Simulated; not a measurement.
# Ti2O4, r2SCAN: a self-consistent calculation at fixed positions

Program: an electronic-structure code (development build), plane waves with its own PAW datasets. The cell is strained, with displaced atoms. It was generated, and needn't be a real material.

## Input

Lengths are in Å, energies in eV and positions fractional. Keys for the starting density, mixing and convergence are left out.

```yaml
crystal:
  lattice:
    - [-1.87653117, 1.83841722, 4.70535678]
    - [1.85464167, -1.86067732, 4.70550409]
    - [1.86573216, 1.84987831, -4.71420464]
  atoms:
    - { symbol: Ti, position: [0.99915311, 0.99189574, 0.99207537], spin: 1.0 }
    - { symbol: Ti, position: [0.75216118, 0.24639875, 0.49832242], spin: 1.0 }
    - { symbol: O, position: [0.18341263, 0.17850756, 0.00794497] }
    - { symbol: O, position: [0.93232892, 0.42149925, 0.5010553] }
    - { symbol: O, position: [0.56756257, 0.06945186, 0.49441156] }
    - { symbol: O, position: [0.81507526, 0.81726779, 0.99078705] }
kpoints:
  mp_grid: { grid: [5, 5, 7], shift: [0.0, 0.0, 0.5] }
magnetization:
  spin_polarized: true
scf:
  occupations: { method: fermi_dirac }
hamiltonian:
  pseudopotentials: { kind: paw }
  xc: r2scan
basis:
  ecutwfc: 500
```

## Result

- Free energy: -7287.3027 eV per cell, -1214.5504 eV per atom (its zero depends on the PAW datasets)
- Energy extrapolated to zero smearing: -7287.3027 eV per cell
- Valence electrons: 48
- k-points at the start of the run: 88
- Spin: collinear, with every site's spin moment under 0.01 μB

Electrons near each atom are the smooth valence density's integral over a sphere (radii in Å: Ti 1.40, O 0.95). The spheres may overlap, only waves up to 11 Å⁻¹ are summed, and the values aren't ionic charges.

| Atom | Electrons |
|---|---|
| Ti 1 | 13.30 |
| Ti 2 | 13.36 |
| O 3 | 5.99 |
| O 4 | 5.99 |
| O 5 | 5.99 |
| O 6 | 5.98 |

Long-wave Fourier components of the smooth valence density, as its integral over the cell times exp(-iG·r), in electrons:

| h k l | d, Å | Re | Im |
|---|---|---|---|
| 1 1 -1 | 4.705 | -0.06 | 0.08 |
| 1 0 -1 | 3.465 | 12.1 | -12.5 |
| 0 1 0 | 3.454 | 12.3 | -11.8 |
| 0 1 -1 | 3.439 | 12.3 | 12.5 |
| 1 0 0 | 3.428 | 11.9 | 11.9 |
| 1 -1 0 | 2.627 | 0.00 | 0.10 |
| 0 0 1 | 2.612 | -0.02 | 0.18 |
| 2 1 -2 | 2.404 | -1.50 | -1.97 |
| 1 2 -2 | 2.395 | -1.84 | 1.56 |
| 1 2 -1 | 2.393 | -1.40 | -1.52 |
| 2 1 -1 | 2.384 | -1.75 | 1.51 |
| 2 2 -2 | 2.353 | 7.83 | -0.04 |
| 0 2 -1 | 2.294 | 2.66 | 0.21 |
| 2 0 -1 | 2.294 | 1.95 | -0.40 |

This state isn't known to be the ground state.
